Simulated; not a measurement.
# Pt2Zn2, a composed functional: a self-consistent calculation at fixed positions

Program: an electronic-structure code (development build), plane waves with its own PAW datasets. The cell is strained, with displaced atoms. It was generated, and needn't be a real material.

## Input

Lengths are in Å, energies in eV and positions fractional. Keys for the starting density, mixing and convergence are left out.

```yaml
crystal:
  lattice:
    - [5.775604, 0.025675, -0.283314]
    - [0.012838, 2.903114, -0.015246]
    - [-0.173609, -0.018685, 3.405626]
  atoms:
    - { symbol: Pt, position: [0.068018, 0.024606, 0.004413] }
    - { symbol: Pt, position: [0.511926, 0.971573, 0.968417] }
    - { symbol: Zn, position: [0.276337, 0.556485, 0.465226] }
    - { symbol: Zn, position: [0.765755, 0.424317, 0.534721] }
kpoints:
  mp_grid: { grid: [2, 5, 4], shift: [0, 0, 0] }
magnetization:
  spin_polarized: false
scf:
  occupations: { method: fermi_dirac }
hamiltonian:
  pseudopotentials: { kind: paw }
  xc: { exchange: pbesol, correlation: pbesol, exx: { coeff: 0.258 } }
basis:
  ecutwfc: 420
```

## Result

The hybrid ran on the mesh above. Its free energy and density were then corrected to a 3×6×5 mesh, by adding the change that a PBEsol run showed between the two meshes.

- Free energy: -31432.2945 eV per cell, -7858.0736 eV per atom (its zero depends on the PAW datasets)
- Valence electrons: 60
- k-points at the start of the run: 22
- Spin: not polarised

Electrons near each atom are the smooth valence density's integral over a sphere (radii in Å: Pt 1.40, Zn 1.40). The spheres may overlap, only waves up to 11 Å⁻¹ are summed, and the values aren't ionic charges.

| Atom | Electrons |
|---|---|
| Pt 1 | 17.22 |
| Pt 2 | 17.21 |
| Zn 3 | 11.95 |
| Zn 4 | 11.39 |

Long-wave Fourier components of the smooth valence density, as its integral over the cell times exp(-iG·r), in electrons:

| h k l | d, Å | Re | Im |
|---|---|---|---|
| 1 0 0 | 5.753 | -2.06 | -5.21 |
| 0 0 1 | 3.393 | 6.37 | 2.04 |
| 1 0 -1 | 3.059 | 3.78 | -1.85 |
| 0 1 0 | 2.903 | 5.63 | -0.66 |
| 2 0 0 | 2.877 | 1.27 | -5.17 |
| 1 0 1 | 2.803 | -3.94 | -5.36 |
| 1 1 0 | 2.600 | 5.24 | -6.61 |
| 1 -1 0 | 2.583 | -5.72 | 0.93 |
| 2 0 -1 | 2.311 | 26.2 | -12.2 |
| 0 1 -1 | 2.217 | 26.1 | -0.42 |
| 0 1 1 | 2.195 | 27.6 | 2.20 |
| 1 1 -1 | 2.120 | -9.35 | -2.45 |
| 2 0 1 | 2.094 | 23.9 | -8.40 |
| 1 -1 -1 | 2.092 | 2.62 | 0.90 |

This state isn't known to be the ground state.
